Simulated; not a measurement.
# Y2F4, r2SCAN: a self-consistent calculation at fixed positions

Program: an electronic-structure code (development build), plane waves with its own PAW datasets. The cell is a known structure type with other elements put in, then strained and with its atoms displaced. It was generated, and needn't be a real material.

## Input

Lengths are in Å, energies in eV and positions fractional. Keys for the starting density, mixing and convergence are left out.

```yaml
crystal:
  lattice:
    - [-0.033461, 3.587031, 3.490974]
    - [3.633315, -0.049027, 3.50654]
    - [3.542543, 3.511826, 0.041745]
  atoms:
    - { symbol: "Y", position: [0.0138, 0.969788, 0.014329] }
    - { symbol: "Y", position: [0.263525, 0.212182, 0.263301] }
    - { symbol: F, position: [0.580934, 0.67285, 0.624591] }
    - { symbol: F, position: [0.131223, 0.666669, 0.574864] }
    - { symbol: F, position: [0.643561, 0.626265, 0.088115] }
    - { symbol: F, position: [0.658182, 0.090452, 0.64945] }
kpoints:
  mp_grid: { grid: [4, 4, 5], shift: [0.0, 0.5, 0.0] }
magnetization:
  spin_polarized: false
scf:
  occupations: { method: fermi_dirac }
  lower_state_search: "off"
hamiltonian:
  pseudopotentials: { kind: paw }
  xc: r2scan
basis:
  ecutwfc: 500
```

## Result

- Free energy: -10958.6765 eV per cell, -1826.4461 eV per atom (its zero depends on the PAW datasets)
- Energy extrapolated to zero smearing: -10958.5613 eV per cell
- Valence electrons: 50
- k-points at the start of the run: 40
- Spin: not polarised

Electrons near each atom are the smooth valence density's integral over a sphere (radii in Å: Y 1.40, F 0.96). The spheres may overlap, only waves up to 11 Å⁻¹ are summed, and the values aren't ionic charges.

| Atom | Electrons |
|---|---|
| Y 1 | 8.79 |
| Y 2 | 8.80 |
| F 3 | 6.66 |
| F 4 | 6.67 |
| F 5 | 6.65 |
| F 6 | 6.65 |

Long-wave Fourier components of the smooth valence density, as its integral over the cell times exp(-iG·r), in electrons:

| h k l | d, Å | Re | Im |
|---|---|---|---|
| 0 1 0 | 4.158 | 3.28 | 6.64 |
| 1 0 0 | 4.134 | -2.26 | 1.11 |
| 1 1 1 | 4.086 | -2.49 | -1.90 |
| 0 0 1 | 4.021 | -2.24 | 1.60 |
| 0 1 1 | 3.603 | -3.05 | -0.22 |
| 1 0 1 | 3.572 | -2.72 | 0.31 |
| 1 1 0 | 3.478 | 0.84 | -0.61 |
| 1 -1 0 | 2.582 | 8.29 | 0.49 |
| 1 2 1 | 2.523 | 8.38 | 2.73 |
| 2 1 1 | 2.502 | 8.29 | -3.31 |
| 1 1 2 | 2.494 | 8.09 | -1.76 |
| 0 1 -1 | 2.482 | 7.44 | -2.30 |
| 1 0 -1 | 2.482 | 8.80 | 4.45 |
| 0 2 1 | 2.193 | 9.76 | 7.45 |

This state isn't known to be the ground state.
